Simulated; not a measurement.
# YOs2Ga2, a composed functional: a self-consistent calculation at fixed positions

Program: an electronic-structure code (development build), plane waves with its own PAW datasets. The cell is a known structure type with other elements put in, at an estimated volume. It was generated, and needn't be a real material.

## Input

Lengths are in Å, energies in eV and positions fractional. Keys for the starting density, mixing and convergence are left out.

```yaml
crystal:
  lattice:
    - [0.0, 4.304563, 0.0]
    - [4.304563, 0.0, 0.0]
    - [2.152281, 2.152281, -5.029172]
  atoms:
    - { symbol: "Y", position: [0.0, 0.0, 0.0] }
    - { symbol: Os, position: [0.75, 0.25, 0.5] }
    - { symbol: Os, position: [0.25, 0.75, 0.5] }
    - { symbol: Ga, position: [0.375, 0.375, 0.25] }
    - { symbol: Ga, position: [0.625, 0.625, 0.75] }
kpoints:
  mp_grid: { grid: [5, 5, 4], shift: [0.0, 0.0, 0.5] }
magnetization:
  spin_polarized: false
scf:
  occupations: { method: fermi_dirac, width: 0.0392 }
  lower_state_search: "off"
hamiltonian:
  pseudopotentials: { kind: paw }
  xc: { exchange: r2scan, correlation: pbesol }
basis:
  ecutwfc: 500
```

## Result

- Free energy: -34279.2992 eV per cell, -6855.8598 eV per atom (its zero depends on the PAW datasets)
- Energy extrapolated to zero smearing: -34279.2880 eV per cell
- Valence electrons: 69
- k-points at the start of the run: 30
- Spin: not polarised

Electrons near each atom are the smooth valence density's integral over a sphere (radii in Å: Y 1.40, Os 1.40, Ga 1.40). The spheres may overlap, only waves up to 11 Å⁻¹ are summed, and the values aren't ionic charges.

| Atom | Electrons |
|---|---|
| Y 1 | 8.69 |
| Os 2 | 14.90 |
| Os 3 | 14.90 |
| Ga 4 | 12.63 |
| Ga 5 | 12.63 |

Long-wave Fourier components of the smooth valence density, as its integral over the cell times exp(-iG·r), in electrons:

| h k l | d, Å | Re | Im |
|---|---|---|---|
| 0 0 1 | 5.029 | -18.1 | 0.00 |
| 0 1 0 | 3.957 | -7.91 | 0.00 |
| 0 1 1 | 3.957 | -7.91 | 0.00 |
| 1 0 0 | 3.957 | -7.91 | 0.00 |
| 1 0 1 | 3.957 | -7.91 | 0.00 |
| 1 1 1 | 3.044 | 5.17 | 0.00 |
| 1 -1 0 | 3.044 | 5.15 | 0.00 |
| 0 1 2 | 2.645 | 16.4 | 0.00 |
| 0 1 -1 | 2.645 | 16.4 | 0.00 |
| 1 0 2 | 2.645 | 16.4 | 0.00 |
| 1 0 -1 | 2.645 | 16.4 | 0.00 |
| 1 -1 1 | 2.604 | 19.8 | 0.00 |
| 1 -1 -1 | 2.604 | 19.8 | 0.00 |
| 1 1 0 | 2.604 | 19.8 | 0.00 |

This state isn't known to be the ground state.
